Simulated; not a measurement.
# Se8Cu2Cr4, PBE: a self-consistent calculation at fixed positions

Program: an electronic-structure code (development build), plane waves with its own PAW datasets. The cell is a crystal's, with a point defect. It was generated, and needn't be a real material.

## Input

Lengths are in Å, energies in eV and positions fractional. Keys for the starting density, mixing and convergence are left out.

```yaml
crystal:
  lattice:
    - [0.001034, 5.248245, 5.325663]
    - [5.321248, -0.073576, 5.400273]
    - [5.273018, 5.274625, -0.025347]
  atoms:
    - { symbol: Se, position: [0.093006, 0.172985, 0.105828] }
    - { symbol: Cu, position: [0.823853, 0.886372, 0.849311] }
    - { symbol: Cr, position: [0.529057, 0.51906, 0.459863] }
    - { symbol: Cr, position: [0.989516, 0.540446, 0.460959] }
    - { symbol: Cr, position: [0.523059, 0.510122, 0.970087] }
    - { symbol: Cr, position: [0.503636, 0.013293, 0.485732] }
    - { symbol: Se, position: [0.269349, 0.246314, 0.272559] }
    - { symbol: Se, position: [0.301466, 0.741574, 0.704028] }
    - { symbol: Se, position: [0.303925, 0.200721, 0.697475] }
    - { symbol: Se, position: [0.78545, 0.246119, 0.762013] }
    - { symbol: Se, position: [0.719169, 0.25999, 0.282729] }
    - { symbol: Se, position: [0.761613, 0.73333, 0.735647] }
    - { symbol: Cu, position: [0.23891, 0.737401, 0.24365] }
    - { symbol: Se, position: [0.717861, 0.766523, 0.301785] }
kpoints:
  mp_grid: { grid: [3, 3, 3], shift: [0.0, 0.5, 0.0] }
magnetization:
  spin_polarized: false
scf:
  occupations: { method: fermi_dirac }
  lower_state_search: "off"
hamiltonian:
  pseudopotentials: { kind: paw }
  xc: pbe
basis:
  ecutwfc: 420
```

## Result

- Free energy: -70509.6964 eV per cell, -5036.4069 eV per atom (its zero depends on the PAW datasets)
- Energy extrapolated to zero smearing: -70509.3239 eV per cell
- Valence electrons: 222
- k-points at the start of the run: 14
- Spin: not polarised

Electrons near each atom are the smooth valence density's integral over a sphere (radii in Å: Se 1.40, Cu 1.40, Cr 1.40). The spheres may overlap, only waves up to 11 Å⁻¹ are summed, and the values aren't ionic charges.

| Atom | Electrons |
|---|---|
| Se 1 | 15.01 |
| Cu 2 | 18.74 |
| Cr 3 | 13.25 |
| Cr 4 | 13.26 |
| Cr 5 | 13.09 |
| Cr 6 | 13.93 |
| Se 7 | 15.03 |
| Se 8 | 14.99 |
| Se 9 | 15.16 |
| Se 10 | 14.96 |
| Se 11 | 15.21 |
| Se 12 | 15.38 |
| Cu 13 | 18.29 |
| Se 14 | 15.26 |

Long-wave Fourier components of the smooth valence density, as its integral over the cell times exp(-iG·r), in electrons:

| h k l | d, Å | Re | Im |
|---|---|---|---|
| 0 1 0 | 6.222 | -2.56 | 7.06 |
| 0 0 1 | 6.147 | -20.7 | -2.91 |
| 1 1 1 | 6.109 | 17.1 | -6.45 |
| 1 0 0 | 6.108 | -16.1 | 10.5 |
| 1 1 0 | 5.375 | -3.82 | -1.71 |
| 1 0 1 | 5.297 | -5.34 | 2.70 |
| 0 1 1 | 5.296 | -3.22 | 5.32 |
| 0 1 -1 | 3.809 | 21.2 | -16.5 |
| 1 2 1 | 3.790 | -21.5 | -2.76 |
| 1 -1 0 | 3.762 | 20.4 | 3.31 |
| 1 0 -1 | 3.755 | 38.4 | 3.88 |
| 2 1 1 | 3.738 | -26.9 | -15.7 |
| 1 1 2 | 3.729 | -31.9 | -11.3 |
| 1 2 0 | 3.260 | -45.1 | 11.5 |

This state isn't known to be the ground state.
